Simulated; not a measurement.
# TaNiSb, a composed functional +U: a self-consistent calculation at fixed positions

Program: an electronic-structure code (development build), plane waves with its own PAW datasets. The cell is a known structure type with other elements put in, then strained and with its atoms displaced. It was generated, and needn't be a real material.

## Input

Lengths are in Å, energies in eV and positions fractional. Keys for the starting density, mixing and convergence are left out.

```yaml
crystal:
  lattice:
    - [0.112579, 2.924824, 3.08454]
    - [2.941909, 0.019638, 3.177481]
    - [2.821509, 2.897365, 0.140038]
  atoms:
    - { symbol: Ta, position: [0.461534, 0.527554, 0.504057] }
    - { symbol: Ni, position: [0.205798, 0.265339, 0.223131] }
    - { symbol: Sb, position: [0.030336, 0.02484, 0.96395] }
kpoints:
  mp_grid: { grid: [5, 5, 6], shift: [0.0, 0.0, 0.0] }
magnetization:
  spin_polarized: false
scf:
  occupations: { method: fermi_dirac, width: 0.0442 }
  lower_state_search: "off"
hamiltonian:
  pseudopotentials: { kind: paw }
  xc:
    exchange: { pbe: { weight: 1.0, kappa: 0.628, mu: 0.1169 } }
    correlation: lda
  hubbard:
    projectors: all-electron-ortho-atomic
    sites: [{ species: Ni, l: d, u_eff: 5.27 }]
basis:
  ecutwfc: 420
```

## Result

- Free energy: -22136.7995 eV per cell, -7378.9332 eV per atom (its zero depends on the PAW datasets)
- Energy extrapolated to zero smearing: -22136.7905 eV per cell
- Valence electrons: 46
- k-points at the start of the run: 76
- Spin: not polarised

Electrons near each atom are the smooth valence density's integral over a sphere (radii in Å: Ta 1.40, Ni 1.38, Sb 1.40). The spheres may overlap, only waves up to 11 Å⁻¹ are summed, and the values aren't ionic charges.

| Atom | Electrons |
|---|---|
| Ta 1 | 11.38 |
| Ni 2 | 18.56 |
| Sb 3 | 13.55 |

Eigenvalues of the Hubbard occupation matrices (for one spin):

- Ni 2 3d: 0.87 0.88 0.88 0.95 0.95

Long-wave Fourier components of the smooth valence density, as its integral over the cell times exp(-iG·r), in electrons:

| h k l | d, Å | Re | Im |
|---|---|---|---|
| 1 1 1 | 3.477 | -2.84 | 12.2 |
| 0 1 0 | 3.449 | 0.86 | -14.7 |
| 1 0 0 | 3.307 | 6.27 | -17.4 |
| 0 0 1 | 3.267 | 4.46 | -11.7 |
| 1 1 0 | 3.053 | 1.52 | -5.12 |
| 1 0 1 | 2.901 | 2.60 | -4.20 |
| 0 1 1 | 2.819 | 1.03 | -1.59 |
| 1 2 1 | 2.158 | 21.0 | 0.58 |
| 2 1 1 | 2.120 | 18.7 | 5.69 |
| 0 1 -1 | 2.087 | 20.0 | -5.71 |
| 1 -1 0 | 2.025 | 19.1 | 5.12 |
| 1 1 2 | 2.018 | 18.6 | 5.97 |
| 1 0 -1 | 1.994 | 19.1 | -0.31 |
| 2 2 1 | 1.869 | 6.85 | -11.2 |

This state isn't known to be the ground state.
